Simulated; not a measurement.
# Sn2O2, a composed functional: a self-consistent calculation at fixed positions

Program: an electronic-structure code (development build), plane waves with its own PAW datasets. The cell matches entry 7206470 of the Crystallography Open Database, at 1.045 times its volume per atom.

## Input

Lengths are in Å, energies in eV and positions fractional. Keys for the starting density, mixing and convergence are left out.

```yaml
crystal:
  lattice:
    - [3.90607678, 0.0, 0.0]
    - [0.0, 3.90607678, 0.0]
    - [0.0, 0.0, 4.96605699]
  atoms:
    - { symbol: Sn, position: [0.25, 0.25, 0.2377] }
    - { symbol: Sn, position: [0.75, 0.75, 0.7623] }
    - { symbol: O, position: [0.75, 0.25, 0.0] }
    - { symbol: O, position: [0.25, 0.75, 0.0] }
kpoints:
  mp_grid: { grid: [5, 5, 4], shift: [0.5, 0.5, 0.0] }
magnetization:
  spin_polarized: false
scf:
  occupations: { method: cold, width: 0.0121 }
  lower_state_search: "off"
hamiltonian:
  pseudopotentials: { kind: paw }
  xc: { exchange: { rpw86: 0.66, rpbe: 0.34 }, correlation: pbesol }
basis:
  ecutwfc: 420
```

## Result

- Free energy: -13284.9080 eV per cell, -3321.2270 eV per atom (its zero depends on the PAW datasets)
- Energy extrapolated to zero smearing: -13284.9080 eV per cell
- Valence electrons: 40
- k-points at the start of the run: 18
- Spin: not polarised

Electrons near each atom are the smooth valence density's integral over a sphere (radii in Å: Sn 1.40, O 0.95). The spheres may overlap, only waves up to 11 Å⁻¹ are summed, and the values aren't ionic charges.

| Atom | Electrons |
|---|---|
| Sn 1 | 12.13 |
| Sn 2 | 12.13 |
| O 3 | 5.65 |
| O 4 | 5.65 |

Long-wave Fourier components of the smooth valence density, as its integral over the cell times exp(-iG·r), in electrons:

| h k l | d, Å | Re | Im |
|---|---|---|---|
| 0 0 1 | 4.966 | 12.5 | 0.00 |
| 0 1 1 | 3.070 | -16.5 | 0.00 |
| 0 1 -1 | 3.070 | 16.5 | 0.00 |
| 1 0 1 | 3.070 | -16.5 | 0.00 |
| 1 0 -1 | 3.070 | 16.5 | 0.00 |
| 1 1 0 | 2.762 | -6.62 | 0.00 |
| 1 -1 0 | 2.762 | 6.62 | 0.00 |
| 0 0 2 | 2.483 | -5.54 | 0.00 |
| 1 1 1 | 2.414 | 6.77 | 0.00 |
| 1 1 -1 | 2.414 | 6.77 | 0.00 |
| 1 -1 1 | 2.414 | -6.77 | 0.00 |
| 1 -1 -1 | 2.414 | -6.77 | 0.00 |
| 0 1 2 | 2.095 | -1.57 | 0.00 |
| 0 1 -2 | 2.095 | 1.57 | 0.00 |

This state isn't known to be the ground state.
